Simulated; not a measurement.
# FeO3Cl, r2SCAN: a self-consistent calculation at fixed positions

Program: an electronic-structure code (development build), plane waves with its own PAW datasets. The cell is a known structure type with other elements put in, at an estimated volume. It was generated, and needn't be a real material.

## Input

Lengths are in Å, energies in eV and positions fractional. Keys for the starting density, mixing and convergence are left out.

```yaml
crystal:
  lattice:
    - [3.838589, 0.0, 0.0]
    - [0.0, 3.838589, 0.0]
    - [0.0, 0.0, 3.838589]
  atoms:
    - { symbol: Fe, position: [0.5, 0.5, 0.5] }
    - { symbol: O, position: [0.5, 0.5, 0.0] }
    - { symbol: O, position: [0.0, 0.5, 0.5] }
    - { symbol: O, position: [0.5, 0.0, 0.5] }
    - { symbol: Cl, position: [0.0, 0.0, 0.0] }
kpoints:
  mp_grid: { grid: [5, 5, 5], shift: [0.0, 0.0, 0.0] }
magnetization:
  spin_polarized: false
scf:
  occupations: { method: fermi_dirac }
  lower_state_search: "off"
hamiltonian:
  pseudopotentials: { kind: paw }
  xc: r2scan
basis:
  ecutwfc: 500
```

## Result

- Free energy: -7266.8322 eV per cell, -1453.3664 eV per atom (its zero depends on the PAW datasets)
- Energy extrapolated to zero smearing: -7266.7612 eV per cell
- Valence electrons: 41
- k-points at the start of the run: 10
- Spin: not polarised

Electrons near each atom are the smooth valence density's integral over a sphere (radii in Å: Fe 1.40, O 0.95, Cl 1.28). The spheres may overlap, only waves up to 11 Å⁻¹ are summed, and the values aren't ionic charges.

| Atom | Electrons |
|---|---|
| Fe 1 | 16.59 |
| O 2 | 5.48 |
| O 3 | 5.48 |
| O 4 | 5.48 |
| Cl 5 | 5.83 |

Long-wave Fourier components of the smooth valence density, as its integral over the cell times exp(-iG·r), in electrons:

| h k l | d, Å | Re | Im |
|---|---|---|---|
| 0 0 1 | 3.839 | -13.0 | 0.00 |
| 0 1 0 | 3.839 | -13.0 | 0.00 |
| 1 0 0 | 3.839 | -13.0 | 0.00 |
| 0 1 1 | 2.714 | 9.33 | 0.00 |
| 0 1 -1 | 2.714 | 9.33 | 0.00 |
| 1 0 1 | 2.714 | 9.33 | 0.00 |
| 1 0 -1 | 2.714 | 9.33 | 0.00 |
| 1 1 0 | 2.714 | 9.33 | 0.00 |
| 1 -1 0 | 2.714 | 9.33 | 0.00 |
| 1 1 1 | 2.216 | 2.75 | 0.00 |
| 1 1 -1 | 2.216 | 2.75 | 0.00 |
| 1 -1 1 | 2.216 | 2.75 | 0.00 |
| 1 -1 -1 | 2.216 | 2.75 | 0.00 |
| 0 0 2 | 1.919 | 17.5 | 0.00 |

This state isn't known to be the ground state.
